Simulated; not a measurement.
# Ti4O6, a composed functional: a self-consistent calculation at fixed positions

Program: an electronic-structure code (development build), plane waves with its own PAW datasets. The cell is strained, with displaced atoms. It was generated, and needn't be a real material.

## Input

Lengths are in Å, energies in eV and positions fractional. Keys for the starting density, mixing and convergence are left out.

```yaml
crystal:
  lattice:
    - [5.36276587, 0.01345267, -0.01042728]
    - [2.94536633, 4.49847664, -0.03000197]
    - [2.92992378, 1.5728708, 4.17049049]
  atoms:
    - { symbol: Ti, position: [0.11048024, 0.0866413, 0.1136237] }
    - { symbol: Ti, position: [0.42003154, 0.3909911, 0.39503775] }
    - { symbol: Ti, position: [0.88648749, 0.93004743, 0.86942632] }
    - { symbol: Ti, position: [0.5990398, 0.58792983, 0.61657438] }
    - { symbol: O, position: [0.6928431, 0.82238455, 0.23123721] }
    - { symbol: O, position: [0.24865455, 0.71198573, 0.80505964] }
    - { symbol: O, position: [0.79317706, 0.26038211, 0.70070726] }
    - { symbol: O, position: [0.30650395, 0.18540269, 0.72838039] }
    - { symbol: O, position: [0.76342337, 0.31477086, 0.18711596] }
    - { symbol: O, position: [0.20457836, 0.71484745, 0.34613854] }
kpoints:
  mp_grid: { grid: [4, 4, 4], shift: [0.0, 0.5, 0.0] }
magnetization:
  spin_polarized: false
scf:
  occupations: { method: fermi_dirac }
  lower_state_search: "off"
hamiltonian:
  pseudopotentials: { kind: paw }
  xc: { exchange: { rpbe: 0.33, b88: 0.67 }, correlation: lyp }
basis:
  ecutwfc: 420
```

## Result

- Free energy: -13418.3248 eV per cell, -1341.8325 eV per atom (its zero depends on the PAW datasets)
- Energy extrapolated to zero smearing: -13418.2872 eV per cell
- Valence electrons: 84
- k-points at the start of the run: 32
- Spin: not polarised

Electrons near each atom are the smooth valence density's integral over a sphere (radii in Å: Ti 1.40, O 0.95). The spheres may overlap, only waves up to 11 Å⁻¹ are summed, and the values aren't ionic charges.

| Atom | Electrons |
|---|---|
| Ti 1 | 14.60 |
| Ti 2 | 16.80 |
| Ti 3 | 16.02 |
| Ti 4 | 15.73 |
| O 5 | 6.18 |
| O 6 | 6.38 |
| O 7 | 6.91 |
| O 8 | 6.37 |
| O 9 | 6.48 |
| O 10 | 6.46 |

Long-wave Fourier components of the smooth valence density, as its integral over the cell times exp(-iG·r), in electrons:

| h k l | d, Å | Re | Im |
|---|---|---|---|
| 1 1 1 | 4.477 | -0.95 | -0.10 |
| 0 1 0 | 4.214 | 0.74 | -1.70 |
| 1 0 0 | 4.185 | -1.83 | 0.99 |
| 0 0 1 | 4.185 | -1.76 | 1.90 |
| 1 1 0 | 3.708 | 21.1 | -0.33 |
| 1 0 1 | 3.688 | 16.2 | 2.13 |
| 0 1 1 | 3.671 | 18.1 | 1.06 |
| 1 2 1 | 2.683 | -27.9 | 1.08 |
| 2 1 1 | 2.675 | -29.9 | -0.85 |
| 1 1 2 | 2.660 | -30.3 | 4.06 |
| 0 1 -1 | 2.559 | 17.9 | -1.01 |
| 1 -1 0 | 2.547 | 15.5 | -0.48 |
| 1 0 -1 | 2.541 | 17.0 | 1.52 |
| 2 2 1 | 2.306 | -0.95 | 0.64 |

This state isn't known to be the ground state.
